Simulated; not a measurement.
# Ge2Br2F2, PBE: a self-consistent calculation at fixed positions

Program: an electronic-structure code (development build), plane waves with its own PAW datasets. The cell is a known structure type with other elements put in, then strained and with its atoms displaced. It was generated, and needn't be a real material.

## Input

Lengths are in Å, energies in eV and positions fractional. Keys for the starting density, mixing and convergence are left out.

```yaml
crystal:
  lattice:
    - [3.787937, 0.046627, -0.005994]
    - [0.046627, 3.792047, 0.016577]
    - [-0.011506, 0.031823, 7.606691]
  atoms:
    - { symbol: Ge, position: [0.001756, 0.481171, 0.177004] }
    - { symbol: Ge, position: [0.517979, 0.96037, 0.802927] }
    - { symbol: Br, position: [0.985457, 0.456223, 0.621823] }
    - { symbol: Br, position: [0.553921, 0.983413, 0.365439] }
    - { symbol: F, position: [0.025838, 0.037822, 0.989343] }
    - { symbol: F, position: [0.579098, 0.50098, 0.001483] }
kpoints:
  mp_grid: { grid: [5, 5, 3], shift: [0.5, 0.0, 0.0] }
magnetization:
  spin_polarized: false
scf:
  occupations: { method: fermi_dirac }
  lower_state_search: "off"
hamiltonian:
  pseudopotentials: { kind: paw }
  xc: pbe
basis:
  ecutwfc: 420
```

## Result

- Free energy: -15774.1806 eV per cell, -2629.0301 eV per atom (its zero depends on the PAW datasets)
- Energy extrapolated to zero smearing: -15774.1806 eV per cell
- Valence electrons: 56
- k-points at the start of the run: 38
- Spin: not polarised

Electrons near each atom are the smooth valence density's integral over a sphere (radii in Å: Ge 1.40, Br 1.40, F 0.96). The spheres may overlap, only waves up to 11 Å⁻¹ are summed, and the values aren't ionic charges.

| Atom | Electrons |
|---|---|
| Ge 1 | 12.40 |
| Ge 2 | 12.26 |
| Br 3 | 6.03 |
| Br 4 | 6.05 |
| F 5 | 6.66 |
| F 6 | 6.69 |

Long-wave Fourier components of the smooth valence density, as its integral over the cell times exp(-iG·r), in electrons:

| h k l | d, Å | Re | Im |
|---|---|---|---|
| 0 0 1 | 7.606 | 14.9 | 0.65 |
| 0 0 2 | 3.803 | -3.35 | -1.21 |
| 0 1 0 | 3.791 | -0.29 | -0.69 |
| 1 0 0 | 3.787 | 0.94 | 4.63 |
| 0 1 1 | 3.405 | -3.67 | 13.2 |
| 1 0 -1 | 3.394 | 1.97 | 14.4 |
| 1 0 1 | 3.386 | 1.01 | -12.1 |
| 0 1 -1 | 3.381 | 1.07 | -14.3 |
| 1 1 0 | 2.713 | -13.0 | -6.93 |
| 0 1 2 | 2.697 | -4.80 | 15.3 |
| 1 0 -2 | 2.688 | 3.51 | 17.0 |
| 1 0 2 | 2.679 | 1.26 | -15.3 |
| 0 1 -2 | 2.674 | 0.90 | -19.7 |
| 1 -1 0 | 2.647 | -11.6 | 3.61 |

This state isn't known to be the ground state.
